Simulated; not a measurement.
# Sb4Nb5Pd4, BLYP: a self-consistent calculation at fixed positions

Program: an electronic-structure code (development build), plane waves with its own PAW datasets. The cell is a known structure type with other elements put in, at an estimated volume. It was generated, and needn't be a real material.

## Input

Lengths are in Å, energies in eV and positions fractional. Keys for the starting density, mixing and convergence are left out.

```yaml
crystal:
  lattice:
    - [0.0, 0.0, 3.898711]
    - [5.3772, -5.3772, 1.949355]
    - [5.3772, 5.3772, -1.949355]
  atoms:
    - { symbol: Sb, position: [0.24482, 0.82177, 0.31141] }
    - { symbol: Sb, position: [0.06659, 0.68859, 0.82177] }
    - { symbol: Sb, position: [0.75518, 0.17823, 0.68859] }
    - { symbol: Sb, position: [0.93341, 0.31141, 0.17823] }
    - { symbol: Nb, position: [0.38055, 0.92917, 0.69027] }
    - { symbol: Nb, position: [0.30972, 0.30973, 0.92917] }
    - { symbol: Nb, position: [0.61945, 0.07083, 0.30973] }
    - { symbol: Nb, position: [0.69028, 0.69027, 0.07083] }
    - { symbol: Pd, position: [0.11028, 0.29519, 0.51575] }
    - { symbol: Pd, position: [0.40547, 0.48425, 0.29519] }
    - { symbol: Pd, position: [0.88972, 0.70481, 0.48425] }
    - { symbol: Pd, position: [0.59453, 0.51575, 0.70481] }
    - { symbol: Nb, position: [0.0, 0.0, 0.0] }
kpoints:
  mp_grid: { grid: [5, 3, 3], shift: [0.5, 0.0, 0.0] }
magnetization:
  spin_polarized: false
scf:
  occupations: { method: fermi_dirac, width: 0.0491 }
  lower_state_search: "off"
hamiltonian:
  pseudopotentials: { kind: paw }
  xc: blyp
basis:
  ecutwfc: 420
```

## Result

- Free energy: -76780.0132 eV per cell, -5906.1549 eV per atom (its zero depends on the PAW datasets)
- Energy extrapolated to zero smearing: -76779.9871 eV per cell
- Valence electrons: 197
- k-points at the start of the run: 23
- Spin: not polarised

Electrons near each atom are the smooth valence density's integral over a sphere (radii in Å: Sb 1.40, Nb 1.40, Pd 1.40). The spheres may overlap, only waves up to 11 Å⁻¹ are summed, and the values aren't ionic charges.

| Atom | Electrons |
|---|---|
| Sb 1 | 13.73 |
| Sb 2 | 13.73 |
| Sb 3 | 13.73 |
| Sb 4 | 13.73 |
| Nb 5 | 11.38 |
| Nb 6 | 11.38 |
| Nb 7 | 11.38 |
| Nb 8 | 11.38 |
| Pd 9 | 17.63 |
| Pd 10 | 17.63 |
| Pd 11 | 17.63 |
| Pd 12 | 17.63 |
| Nb 13 | 11.51 |

Long-wave Fourier components of the smooth valence density, as its integral over the cell times exp(-iG·r), in electrons:

| h k l | d, Å | Re | Im |
|---|---|---|---|
| 0 0 1 | 7.604 | -17.0 | 0.00 |
| 0 1 0 | 7.604 | -17.0 | 0.00 |
| 0 1 1 | 5.377 | 5.99 | 0.00 |
| 0 1 -1 | 5.377 | 6.00 | 0.00 |
| 0 0 2 | 3.802 | -17.6 | 0.00 |
| 0 2 0 | 3.802 | -17.5 | 0.00 |
| 1 0 0 | 3.665 | 8.04 | 0.00 |
| 1 0 -1 | 3.665 | 8.04 | 0.00 |
| 1 1 0 | 3.665 | 8.04 | 0.00 |
| 1 1 -1 | 3.665 | 8.04 | 0.00 |
| 0 1 2 | 3.401 | -7.49 | 0.00 |
| 0 1 -2 | 3.401 | 21.2 | 0.00 |
| 0 2 1 | 3.401 | 21.2 | 0.00 |
| 0 2 -1 | 3.401 | -7.49 | 0.00 |

This state isn't known to be the ground state.
